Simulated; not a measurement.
# K4Mg4F12, a composed functional: a self-consistent calculation at fixed positions

Program: an electronic-structure code (development build), plane waves with its own PAW datasets. The cell is disordered. It was generated, and needn't be a real material.

## Input

Lengths are in Å, energies in eV and positions fractional. Keys for the starting density, mixing and convergence are left out.

```yaml
crystal:
  lattice:
    - [6.849347, -0.927565, -0.956145]
    - [-0.409349, 6.539237, 0.916358]
    - [0.683744, -0.149433, 6.363038]
  atoms:
    - { symbol: K, position: [0.241013, 0.931686, 0.682404] }
    - { symbol: K, position: [0.615642, 0.693853, 0.548124] }
    - { symbol: K, position: [0.17899, 0.721336, 0.204384] }
    - { symbol: K, position: [0.581723, 0.520861, 0.064712] }
    - { symbol: Mg, position: [0.832623, 0.94927, 0.161814] }
    - { symbol: Mg, position: [0.583189, 0.127806, 0.359493] }
    - { symbol: Mg, position: [0.736721, 0.105813, 0.750086] }
    - { symbol: Mg, position: [0.163125, 0.405841, 0.877799] }
    - { symbol: F, position: [0.905647, 0.875556, 0.856986] }
    - { symbol: F, position: [0.487927, 0.901427, 0.981535] }
    - { symbol: F, position: [0.09213, 0.076734, 0.978172] }
    - { symbol: F, position: [0.285585, 0.377064, 0.302133] }
    - { symbol: F, position: [0.256191, 0.487549, 0.550125] }
    - { symbol: F, position: [0.396507, 0.291442, 0.506319] }
    - { symbol: F, position: [0.805356, 0.439864, 0.742817] }
    - { symbol: F, position: [0.058511, 0.305486, 0.231817] }
    - { symbol: F, position: [0.917004, 0.005999, 0.528917] }
    - { symbol: F, position: [0.57573, 0.141242, 0.021072] }
    - { symbol: F, position: [0.464528, 0.331778, 0.743624] }
    - { symbol: F, position: [0.829962, 0.26628, 0.040464] }
kpoints:
  mp_grid: { grid: [3, 3, 3], shift: [0.0, 0.0, 0.0] }
magnetization:
  spin_polarized: false
scf:
  occupations: { method: fermi_dirac }
  lower_state_search: "off"
hamiltonian:
  pseudopotentials: { kind: paw }
  xc: { exchange: { b88: 0.21, pbe: 0.79 }, correlation: vwn5 }
basis:
  ecutwfc: 420
```

## Result

- Free energy: -23792.3784 eV per cell, -1189.6189 eV per atom (its zero depends on the PAW datasets)
- Energy extrapolated to zero smearing: -23792.3234 eV per cell
- Valence electrons: 160
- k-points at the start of the run: 14
- Spin: not polarised

Electrons near each atom are the smooth valence density's integral over a sphere (radii in Å: K 1.40, Mg 1.40, F 0.96). The spheres may overlap, only waves up to 11 Å⁻¹ are summed, and the values aren't ionic charges.

| Atom | Electrons |
|---|---|
| K 1 | 7.92 |
| K 2 | 7.95 |
| K 3 | 7.89 |
| K 4 | 7.94 |
| Mg 5 | 8.97 |
| Mg 6 | 9.04 |
| Mg 7 | 9.04 |
| Mg 8 | 8.70 |
| F 9 | 6.76 |
| F 10 | 6.76 |
| F 11 | 6.78 |
| F 12 | 6.75 |
| F 13 | 6.75 |
| F 14 | 6.78 |
| F 15 | 6.71 |
| F 16 | 6.68 |
| F 17 | 6.71 |
| F 18 | 6.84 |
| F 19 | 6.75 |
| F 20 | 6.77 |

Long-wave Fourier components of the smooth valence density, as its integral over the cell times exp(-iG·r), in electrons:

| h k l | d, Å | Re | Im |
|---|---|---|---|
| 1 0 0 | 6.820 | -5.58 | 4.96 |
| 0 1 0 | 6.431 | 11.2 | -28.2 |
| 0 0 1 | 6.364 | 13.1 | 8.14 |
| 1 -1 0 | 5.261 | 8.55 | 18.1 |
| 0 1 1 | 4.780 | 9.29 | -2.16 |
| 1 0 -1 | 4.666 | 16.0 | 11.8 |
| 1 0 1 | 4.640 | 4.95 | 9.74 |
| 0 1 -1 | 4.304 | 8.53 | -2.44 |
| 1 1 0 | 4.255 | 8.68 | 28.1 |
| 1 -1 -1 | 4.246 | -22.3 | 0.29 |
| 1 -1 1 | 3.887 | -0.10 | 5.29 |
| 1 1 1 | 3.650 | 10.3 | -8.27 |
| 1 1 -1 | 3.435 | -2.11 | -16.6 |
| 2 0 0 | 3.410 | -7.11 | -6.11 |

This state isn't known to be the ground state.
